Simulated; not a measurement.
# N4Sr4, RPBE: a self-consistent calculation at fixed positions

Program: an electronic-structure code (development build), plane waves with its own PAW datasets. The cell is strained, with displaced atoms. It was generated, and needn't be a real material.

## Input

Lengths are in Å, energies in eV and positions fractional. Keys for the starting density, mixing and convergence are left out.

```yaml
crystal:
  lattice:
    - [-0.002041, 3.839318, 0.012444]
    - [6.639243, -1.923265, -0.037582]
    - [0.576068, -0.022182, -6.604092]
  atoms:
    - { symbol: "N", position: [0.030014, 0.050807, 0.917071] }
    - { symbol: "N", position: [0.977288, 0.963369, 0.083902] }
    - { symbol: Sr, position: [0.343918, 0.708263, 0.937784] }
    - { symbol: Sr, position: [0.641152, 0.298799, 0.097165] }
    - { symbol: "N", position: [0.234062, 0.49051, 0.254598] }
    - { symbol: "N", position: [0.695323, 0.485777, 0.75346] }
    - { symbol: Sr, position: [0.150858, 0.310332, 0.578965] }
    - { symbol: Sr, position: [0.845784, 0.703149, 0.379321] }
kpoints:
  mp_grid: { grid: [5, 3, 3], shift: [0.5, 0.5, 0.0] }
magnetization:
  spin_polarized: false
scf:
  occupations: { method: fermi_dirac }
hamiltonian:
  pseudopotentials: { kind: paw }
  xc: rpbe
basis:
  ecutwfc: 420
```

## Result

- Free energy: -15749.3371 eV per cell, -1968.6671 eV per atom (its zero depends on the PAW datasets)
- Energy extrapolated to zero smearing: -15749.2657 eV per cell
- Valence electrons: 60
- k-points at the start of the run: 23
- Spin: not polarised

Electrons near each atom are the smooth valence density's integral over a sphere (radii in Å: N 1.02, Sr 1.40). The spheres may overlap, only waves up to 11 Å⁻¹ are summed, and the values aren't ionic charges.

| Atom | Electrons |
|---|---|
| N 1 | 5.39 |
| N 2 | 5.44 |
| Sr 3 | 8.17 |
| Sr 4 | 8.19 |
| N 5 | 4.80 |
| N 6 | 4.65 |
| Sr 7 | 8.23 |
| Sr 8 | 8.19 |

Long-wave Fourier components of the smooth valence density, as the integral over the cell of the density times exp(-iG·r), in electrons:

| h k l | d, Å | Re | Im |
|---|---|---|---|
| 0 1 0 | 6.610 | -11.0 | -0.83 |
| 0 0 1 | 6.601 | 9.10 | -3.31 |
| 0 1 1 | 4.901 | 10.3 | 1.96 |
| 0 1 -1 | 4.471 | 4.69 | 0.66 |
| 1 -1 0 | 3.687 | 8.31 | 0.24 |
| 1 0 0 | 3.687 | 6.41 | -0.70 |
| 0 2 0 | 3.305 | -3.17 | 1.70 |
| 0 0 2 | 3.301 | 4.02 | -0.03 |
| 1 -1 -1 | 3.264 | -2.55 | -1.49 |
| 1 0 1 | 3.245 | -2.14 | -1.57 |
| 1 0 -1 | 3.192 | -5.86 | 1.42 |
| 1 -1 1 | 3.176 | -5.47 | -0.36 |
| 0 2 1 | 3.070 | 4.51 | 0.13 |
| 0 1 2 | 3.067 | -6.38 | 0.03 |

This state isn't known to be the ground state.
